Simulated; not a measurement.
# ClMo3K, PBE with spin-orbit coupling: a self-consistent calculation at fixed positions

Program: an electronic-structure code (development build), plane waves with its own PAW datasets. The cell is a known structure type with other elements put in, at an estimated volume. It was generated, and needn't be a real material.

## Input

Lengths are in Å, energies in eV and positions fractional. Keys for the starting density, mixing and convergence are left out.

```yaml
crystal:
  lattice:
    - [4.586708, 0.0, 0.0]
    - [0.0, 4.586708, 0.0]
    - [0.0, 0.0, 4.586708]
  atoms:
    - { symbol: Cl, position: [0.5, 0.5, 0.5] }
    - { symbol: Mo, position: [0.5, 0.5, 0.0], spin: 2, spin_axis: [0.0, 0.0, 1.0] }
    - { symbol: Mo, position: [0.0, 0.5, 0.5], spin: 2, spin_axis: [0.0, 0.0, 1.0] }
    - { symbol: Mo, position: [0.5, 0.0, 0.5], spin: 2, spin_axis: [0.0, 0.0, 1.0] }
    - { symbol: K, position: [0.0, 0.0, 0.0] }
kpoints:
  mp_grid: { grid: [4, 4, 4], shift: [0.5, 0.5, 0.5] }
magnetization:
  noncollinear: true
  spin_orbit: true
scf:
  occupations: { method: cold, width: 0.2966 }
hamiltonian:
  pseudopotentials: { kind: paw_fr }
  xc: pbe
basis:
  ecutwfc: 420
```

## Result

- Free energy: -17480.9463 eV per cell, -3496.1893 eV per atom (its zero depends on the PAW datasets)
- Energy extrapolated to zero smearing: -17480.9802 eV per cell
- Valence electrons: 58
- k-points at the start of the run: 6
- Spin: spinor wavefunctions, with every site's spin moment under 0.01 μB

Electrons near each atom are the smooth valence density's integral over a sphere (radii in Å: Cl 1.28, Mo 1.40, K 1.40). The spheres may overlap, only waves up to 11 Å⁻¹ are summed, and the values aren't ionic charges.

| Atom | Electrons |
|---|---|
| Cl 1 | 7.14 |
| Mo 2 | 12.64 |
| Mo 3 | 12.64 |
| Mo 4 | 12.64 |
| K 5 | 8.07 |

Long-wave Fourier components of the smooth valence density, as its integral over the cell times exp(-iG·r), in electrons:

| h k l | d, Å | Re | Im |
|---|---|---|---|
| 0 0 1 | 4.587 | -8.83 | 0.00 |
| 0 1 0 | 4.587 | -8.83 | 0.00 |
| 1 0 0 | 4.587 | -8.83 | 0.00 |
| 0 1 1 | 3.243 | 0.82 | 0.00 |
| 0 1 -1 | 3.243 | 0.82 | 0.00 |
| 1 0 1 | 3.243 | 0.82 | 0.00 |
| 1 0 -1 | 3.243 | 0.82 | 0.00 |
| 1 1 0 | 3.243 | 0.82 | 0.00 |
| 1 -1 0 | 3.243 | 0.82 | 0.00 |
| 1 1 1 | 2.648 | 21.6 | 0.00 |
| 1 1 -1 | 2.648 | 21.6 | 0.00 |
| 1 -1 1 | 2.648 | 21.6 | 0.00 |
| 1 -1 -1 | 2.648 | 21.6 | 0.00 |
| 0 0 2 | 2.293 | 22.3 | 0.00 |

This state isn't known to be the ground state.
